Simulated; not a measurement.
# Si2Y, BLYP: a self-consistent calculation at fixed positions

Program: an electronic-structure code (development build), plane waves with its own PAW datasets. The cell matches entry 1541215 of the Crystallography Open Database, at 1.027 times its volume per atom.

## Input

Lengths are in Å, energies in eV and positions fractional. Keys for the starting density, mixing and convergence are left out.

```yaml
crystal:
  lattice:
    - [3.88473227, 0.0, 0.0]
    - [-1.94236613, 3.36427905, 0.0]
    - [0.0, 0.0, 4.17734847]
  atoms:
    - { symbol: Si, position: [0.3333, 0.6667, 0.5] }
    - { symbol: Si, position: [0.6666, 0.3333, 0.5] }
    - { symbol: "Y", position: [0.0, 0.0, 0.0] }
kpoints:
  mp_grid: { grid: [5, 5, 4], shift: [0.0, 0.0, 0.5] }
magnetization:
  spin_polarized: false
scf:
  occupations: { method: fermi_dirac }
  lower_state_search: "off"
hamiltonian:
  pseudopotentials: { kind: paw }
  xc: blyp
basis:
  ecutwfc: 420
```

## Result

- Free energy: -5140.8974 eV per cell, -1713.6325 eV per atom (its zero depends on the PAW datasets)
- Energy extrapolated to zero smearing: -5140.8761 eV per cell
- Valence electrons: 19
- k-points at the start of the run: 18
- Spin: not polarised

Electrons near each atom are the smooth valence density's integral over a sphere (radii in Å: Si 1.40, Y 1.40). The spheres may overlap, only waves up to 11 Å⁻¹ are summed, and the values aren't ionic charges.

| Atom | Electrons |
|---|---|
| Si 1 | 3.90 |
| Si 2 | 3.90 |
| Y 3 | 8.99 |

Long-wave Fourier components of the smooth valence density, as its integral over the cell times exp(-iG·r), in electrons:

| h k l | d, Å | Re | Im |
|---|---|---|---|
| 0 0 1 | 4.177 | 2.93 | 0.00 |
| 0 1 0 | 3.364 | 4.44 | 0.00 |
| 1 0 0 | 3.364 | 4.44 | 0.00 |
| 1 -1 0 | 3.364 | 4.44 | 0.00 |
| 0 1 1 | 2.620 | 5.13 | 0.00 |
| 0 1 -1 | 2.620 | 5.13 | 0.00 |
| 1 0 1 | 2.620 | 5.13 | 0.00 |
| 1 0 -1 | 2.620 | 5.13 | 0.00 |
| 1 -1 1 | 2.620 | 5.13 | 0.00 |
| 1 -1 -1 | 2.620 | 5.13 | 0.00 |
| 0 0 2 | 2.089 | 3.28 | 0.00 |
| 1 1 0 | 1.942 | 2.66 | 0.00 |
| 1 -2 0 | 1.942 | 2.66 | 0.00 |
| 2 -1 0 | 1.942 | 2.66 | 0.00 |

This state isn't known to be the ground state.
